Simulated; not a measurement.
# Ba2Hg2Ge2Se8, PBE: a self-consistent calculation at fixed positions

Program: an electronic-structure code (development build), plane waves with its own PAW datasets. The cell is a slab in vacuum. It was generated, and needn't be a real material.

## Input

Lengths are in Å, energies in eV and positions fractional. Keys for the starting density, mixing and convergence are left out.

```yaml
crystal:
  lattice:
    - [6.429293, 0.0, 0.0]
    - [-3.260638, -5.563821, 0.0]
    - [0.0, 0.0, 26.63455707]
  atoms:
    - { symbol: Ba, position: [0.003021, 0.020733, 0.64916694] }
    - { symbol: Ba, position: [0.995008, 0.009478, 0.42895757] }
    - { symbol: Hg, position: [0.269677, 0.614195, 0.53562579] }
    - { symbol: Hg, position: [0.605193, 0.256544, 0.32244888] }
    - { symbol: Ge, position: [0.705728, 0.273936, 0.53881809] }
    - { symbol: Ge, position: [0.257878, 0.694697, 0.3220607] }
    - { symbol: Se, position: [0.458312, 0.932742, 0.3910346] }
    - { symbol: Se, position: [0.91739, 0.475872, 0.46399046] }
    - { symbol: Se, position: [0.482537, 0.960881, 0.68086573] }
    - { symbol: Se, position: [0.923422, 0.482397, 0.61282771] }
    - { symbol: Se, position: [0.716847, 0.919092, 0.53972651] }
    - { symbol: Se, position: [0.883362, 0.691694, 0.31913427] }
    - { symbol: Se, position: [0.312034, 0.195294, 0.53920716] }
    - { symbol: Se, position: [0.198763, 0.316922, 0.32017563] }
kpoints:
  mp_grid: { grid: [3, 3, 1], shift: [0.0, 0.0, 0.0] }
magnetization:
  spin_polarized: false
scf:
  occupations: { method: fermi_dirac }
  lower_state_search: "off"
hamiltonian:
  pseudopotentials: { kind: paw }
  xc: pbe
efield:
  axis: 3
  dipole_correction: true
basis:
  ecutwfc: 420
```

## Result

- Free energy: -91876.1886 eV per cell, -6562.5849 eV per atom (its zero depends on the PAW datasets)
- Energy extrapolated to zero smearing: -91876.0373 eV per cell
- Valence electrons: 216
- k-points at the start of the run: 5
- Spin: not polarised

Electrons near each atom are the smooth valence density's integral over a sphere (radii in Å: Ba 1.40, Hg 1.40, Ge 1.40, Se 1.40). The spheres may overlap, only waves up to 11 Å⁻¹ are summed, and the values aren't ionic charges.

| Atom | Electrons |
|---|---|
| Ba 1 | 7.31 |
| Ba 2 | 7.32 |
| Hg 3 | 18.56 |
| Hg 4 | 18.61 |
| Ge 5 | 13.18 |
| Ge 6 | 13.06 |
| Se 7 | 15.09 |
| Se 8 | 15.02 |
| Se 9 | 14.78 |
| Se 10 | 14.96 |
| Se 11 | 15.12 |
| Se 12 | 15.04 |
| Se 13 | 15.05 |
| Se 14 | 15.04 |

Long-wave Fourier components of the smooth valence density, as its integral over the cell times exp(-iG·r), in electrons:

| h k l | d, Å | Re | Im |
|---|---|---|---|
| 0 0 1 | 26.635 | -153 | -28.7 |
| 0 0 2 | 13.317 | 29.2 | 13.5 |
| 0 0 3 | 8.878 | 37.8 | 35.9 |
| 0 0 4 | 6.659 | -7.09 | -68.4 |
| 1 -1 0 | 5.587 | -52.6 | -4.30 |
| 0 1 0 | 5.564 | -0.93 | -8.29 |
| 1 0 0 | 5.547 | -2.23 | -1.77 |
| 1 -1 1 | 5.468 | 25.0 | -5.48 |
| 1 -1 -1 | 5.468 | 50.8 | 1.48 |
| 0 1 1 | 5.446 | 1.55 | 23.5 |
| 0 1 -1 | 5.446 | 4.02 | -8.35 |
| 1 0 1 | 5.430 | -9.61 | -2.16 |
| 1 0 -1 | 5.430 | 5.82 | -0.72 |
| 0 0 5 | 5.327 | -52.4 | 53.6 |

This state isn't known to be the ground state.
